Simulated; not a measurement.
# In4Eu, PBE: a self-consistent calculation at fixed positions

Program: an electronic-structure code (development build), plane waves with its own PAW datasets. The cell is a crystal's, with a point defect. It was generated, and needn't be a real material.

## Input

Lengths are in Å, energies in eV and positions fractional. Keys for the starting density, mixing and convergence are left out.

```yaml
crystal:
  lattice:
    - [4.889243, 0.006701, 0.000118]
    - [-2.438818, 4.256565, 0.009071]
    - [0.000187, 0.016675, 7.792765]
  atoms:
    - { symbol: In, position: [0.317908, 0.65491, 0.456788] }
    - { symbol: In, position: [0.675983, 0.345135, 0.95225] }
    - { symbol: In, position: [0.310959, 0.645496, 0.051653] }
    - { symbol: In, position: [0.682096, 0.320787, 0.550946] }
    - { symbol: Eu, position: [0.013052, 0.02315, 0.75131] }
kpoints:
  mp_grid: { grid: [4, 4, 3], shift: [0.5, 0.5, 0.0] }
magnetization:
  spin_polarized: false
scf:
  occupations: { method: fermi_dirac }
  lower_state_search: "off"
hamiltonian:
  pseudopotentials: { kind: paw }
  xc: pbe
basis:
  ecutwfc: 420
```

## Result

- Free energy: -31151.9147 eV per cell, -6230.3829 eV per atom (its zero depends on the PAW datasets)
- Energy extrapolated to zero smearing: -31151.4600 eV per cell
- Valence electrons: 69
- k-points at the start of the run: 24
- Spin: not polarised

Electrons near each atom are the smooth valence density's integral over a sphere (radii in Å: In 1.40, Eu 1.40). The spheres may overlap, only waves up to 11 Å⁻¹ are summed, and the values aren't ionic charges.

| Atom | Electrons |
|---|---|
| In 1 | 11.42 |
| In 2 | 11.53 |
| In 3 | 11.41 |
| In 4 | 11.54 |
| Eu 5 | 14.73 |

Long-wave Fourier components of the smooth valence density, as its integral over the cell times exp(-iG·r), in electrons:

| h k l | d, Å | Re | Im |
|---|---|---|---|
| 0 0 1 | 7.793 | 0.01 | 15.5 |
| 0 1 0 | 4.260 | -8.71 | -2.89 |
| 1 0 0 | 4.246 | -3.67 | -1.32 |
| 1 -1 0 | 4.236 | -8.50 | 1.53 |
| 0 0 2 | 3.896 | 18.3 | -0.91 |
| 0 1 1 | 3.745 | 9.27 | 11.8 |
| 1 0 1 | 3.732 | -8.64 | 10.8 |
| 0 1 -1 | 3.731 | -12.0 | -11.4 |
| 1 0 -1 | 3.725 | 8.96 | -11.1 |
| 1 -1 -1 | 3.725 | -6.64 | -11.8 |
| 1 -1 1 | 3.718 | 9.78 | 9.78 |
| 0 1 2 | 2.881 | -22.3 | 1.13 |
| 1 0 2 | 2.874 | -19.4 | 0.56 |
| 1 -1 -2 | 2.871 | -22.9 | -1.19 |

This state isn't known to be the ground state.
